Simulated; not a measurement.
# Au2Sn2Ca2, a composed functional: a self-consistent calculation at fixed positions

Program: an electronic-structure code (development build), plane waves with its own PAW datasets. The cell is a slab in vacuum. It was generated, and needn't be a real material.

## Input

Lengths are in Å, energies in eV and positions fractional. Keys for the starting density, mixing and convergence are left out.

```yaml
crystal:
  lattice:
    - [5.710873, 0.0, 0.0]
    - [-1.076207, -5.776251, 0.0]
    - [0.0, 0.0, 19.92839323]
  atoms:
    - { symbol: Au, position: [0.64861, 0.758268, 0.55748422] }
    - { symbol: Au, position: [0.284815, 0.383834, 0.57347289] }
    - { symbol: Sn, position: [0.272928, 0.30709, 0.43334128] }
    - { symbol: Sn, position: [0.659283, 0.684534, 0.42652711] }
    - { symbol: Ca, position: [0.161983, 0.809542, 0.48053468] }
    - { symbol: Ca, position: [0.741927, 0.283403, 0.48783108] }
kpoints:
  mp_grid: { grid: [3, 3, 1], shift: [0.0, 0.5, 0.0] }
magnetization:
  spin_polarized: false
scf:
  occupations: { method: fermi_dirac }
  lower_state_search: "off"
hamiltonian:
  pseudopotentials: { kind: paw }
  xc:
    exchange: { pbe: { weight: 1.0, kappa: 0.789, mu: 0.2 } }
    correlation: pbe
efield:
  axis: 3
  dipole_correction: true
  amplitude: 0.298
basis:
  ecutwfc: 420
```

## Result

- Free energy: -41872.6518 eV per cell, -6978.7753 eV per atom (its zero depends on the PAW datasets)
- Energy extrapolated to zero smearing: -41872.5819 eV per cell
- Valence electrons: 86
- k-points at the start of the run: 5
- Spin: not polarised

Electrons near each atom are the smooth valence density's integral over a sphere (radii in Å: Au 1.40, Sn 1.40, Ca 1.40). The spheres may overlap, only waves up to 11 Å⁻¹ are summed, and the values aren't ionic charges.

| Atom | Electrons |
|---|---|
| Au 1 | 17.81 |
| Au 2 | 17.74 |
| Sn 3 | 12.33 |
| Sn 4 | 12.37 |
| Ca 5 | 8.44 |
| Ca 6 | 8.50 |

Long-wave Fourier components of the smooth valence density, as its integral over the cell times exp(-iG·r), in electrons:

| h k l | d, Å | Re | Im |
|---|---|---|---|
| 0 0 1 | 19.928 | -78.8 | 1.23 |
| 0 0 2 | 9.964 | 59.4 | -2.32 |
| 0 0 3 | 6.643 | -33.5 | 2.97 |
| 0 1 0 | 5.776 | -19.1 | 4.86 |
| 1 0 0 | 5.614 | -17.5 | -3.36 |
| 0 1 1 | 5.548 | 16.5 | -6.29 |
| 0 1 -1 | 5.548 | 17.1 | -3.07 |
| 1 0 1 | 5.404 | 17.5 | 0.53 |
| 1 0 -1 | 5.404 | 13.6 | 4.51 |
| 0 1 2 | 4.997 | -9.70 | 6.92 |
| 0 1 -2 | 4.997 | -11.8 | 1.37 |
| 0 0 4 | 4.982 | 7.70 | -2.85 |
| 1 0 2 | 4.891 | -13.1 | 3.52 |
| 1 0 -2 | 4.891 | -7.47 | -4.09 |

This state isn't known to be the ground state.
